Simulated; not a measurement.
# Ru2Nb2, PBE: a self-consistent calculation at fixed positions

Program: an electronic-structure code (development build), plane waves with its own PAW datasets. The cell is strained, with displaced atoms. It was generated, and needn't be a real material.

## Input

Lengths are in Å, energies in eV and positions fractional. Keys for the starting density, mixing and convergence are left out.

```yaml
crystal:
  lattice:
    - [3.200354, -0.057129, -3.226515]
    - [-0.047317, 3.207621, 0.009812]
    - [3.165252, -0.037505, 3.191412]
  atoms:
    - { symbol: Ru, position: [0.987844, 0.525076, 0.474688] }
    - { symbol: Ru, position: [0.489122, 0.533492, 0.969571] }
    - { symbol: Nb, position: [0.996397, 0.965583, 0.020807] }
    - { symbol: Nb, position: [0.461668, 0.014389, 0.509355] }
kpoints:
  mp_grid: { grid: [4, 6, 4], shift: [0.5, 0.5, 0.0] }
magnetization:
  spin_polarized: false
scf:
  occupations: { method: fermi_dirac }
  lower_state_search: "off"
hamiltonian:
  pseudopotentials: { kind: paw }
  xc: pbe
basis:
  ecutwfc: 420
```

## Result

- Free energy: -20862.4345 eV per cell, -5215.6086 eV per atom (its zero depends on the PAW datasets)
- Energy extrapolated to zero smearing: -20862.3454 eV per cell
- Valence electrons: 58
- k-points at the start of the run: 48
- Spin: not polarised

Electrons near each atom are the smooth valence density's integral over a sphere (radii in Å: Ru 1.40, Nb 1.40). The spheres may overlap, only waves up to 11 Å⁻¹ are summed, and the values aren't ionic charges.

| Atom | Electrons |
|---|---|
| Ru 1 | 15.31 |
| Ru 2 | 15.29 |
| Nb 3 | 11.49 |
| Nb 4 | 11.45 |

Long-wave Fourier components of the smooth valence density, as its integral over the cell times exp(-iG·r), in electrons:

| h k l | d, Å | Re | Im |
|---|---|---|---|
| 1 0 0 | 4.543 | 0.27 | -1.98 |
| 0 0 1 | 4.494 | -0.13 | -0.28 |
| 1 0 -1 | 3.209 | -6.25 | 5.46 |
| 0 1 0 | 3.207 | -5.79 | 4.72 |
| 1 0 1 | 3.182 | -5.47 | -4.51 |
| 1 -1 0 | 2.651 | 0.11 | -2.66 |
| 0 1 -1 | 2.631 | -0.10 | 2.83 |
| 0 1 1 | 2.590 | 0.06 | 1.51 |
| 1 1 0 | 2.589 | -0.15 | -0.01 |
| 1 -1 1 | 2.293 | 21.8 | 5.69 |
| 1 -1 -1 | 2.275 | 22.9 | 2.60 |
| 2 0 0 | 2.272 | 22.5 | 4.36 |
| 1 1 -1 | 2.261 | 22.0 | -1.33 |
| 0 0 2 | 2.247 | 21.7 | 3.02 |

This state isn't known to be the ground state.
